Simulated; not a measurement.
# SiP, r2SCAN: a self-consistent calculation at fixed positions

Program: an electronic-structure code (development build), plane waves with its own PAW datasets. The cell is a known structure type with other elements put in, at an estimated volume. It was generated, and needn't be a real material.

## Input

Lengths are in Å, energies in eV and positions fractional. Keys for the starting density, mixing and convergence are left out.

```yaml
crystal:
  lattice:
    - [0.0, 3.453966, 0.0]
    - [3.453966, 0.0, 0.0]
    - [1.726983, 1.726983, -2.688071]
  atoms:
    - { symbol: Si, position: [0.0, 0.0, 0.0] }
    - { symbol: P, position: [0.428, 0.428, 0.144] }
kpoints:
  mp_grid: { grid: [6, 6, 7], shift: [0.5, 0.5, 0.5] }
magnetization:
  spin_polarized: false
scf:
  occupations: { method: fermi_dirac }
  lower_state_search: "off"
hamiltonian:
  pseudopotentials: { kind: paw }
  xc: r2scan
basis:
  ecutwfc: 500
```

## Result

- Free energy: -1398.1826 eV per cell, -699.0913 eV per atom (its zero depends on the PAW datasets)
- Energy extrapolated to zero smearing: -1398.1724 eV per cell
- Valence electrons: 9
- k-points at the start of the run: 75
- Spin: not polarised

Electrons near each atom are the smooth valence density's integral over a sphere (radii in Å: Si 1.40, P 1.39). The spheres may overlap, only waves up to 11 Å⁻¹ are summed, and the values aren't ionic charges.

| Atom | Electrons |
|---|---|
| Si 1 | 3.44 |
| P 2 | 4.78 |

Long-wave Fourier components of the smooth valence density, as the integral over the cell of the density times exp(-iG·r), in electrons:

| h k l | d, Å | Re | Im |
|---|---|---|---|
| 0 1 0 | 2.906 | -0.56 | -0.74 |
| 0 1 1 | 2.906 | -0.56 | 0.74 |
| 1 0 0 | 2.906 | -0.56 | -0.74 |
| 1 0 1 | 2.906 | -0.56 | 0.74 |
| 0 0 1 | 2.688 | 1.55 | -1.10 |
| 1 1 1 | 2.442 | 1.43 | 0.00 |
| 1 -1 0 | 2.442 | 1.43 | 0.00 |
| 1 1 0 | 1.808 | -0.11 | 0.02 |
| 1 1 2 | 1.808 | -0.11 | -0.02 |
| 1 -1 1 | 1.808 | -0.11 | -0.02 |
| 1 -1 -1 | 1.808 | -0.11 | 0.02 |
| 0 2 1 | 1.727 | -0.23 | 0.00 |
| 2 0 1 | 1.727 | -0.23 | 0.00 |
| 0 1 2 | 1.591 | -0.20 | -0.22 |

This state isn't known to be the ground state.
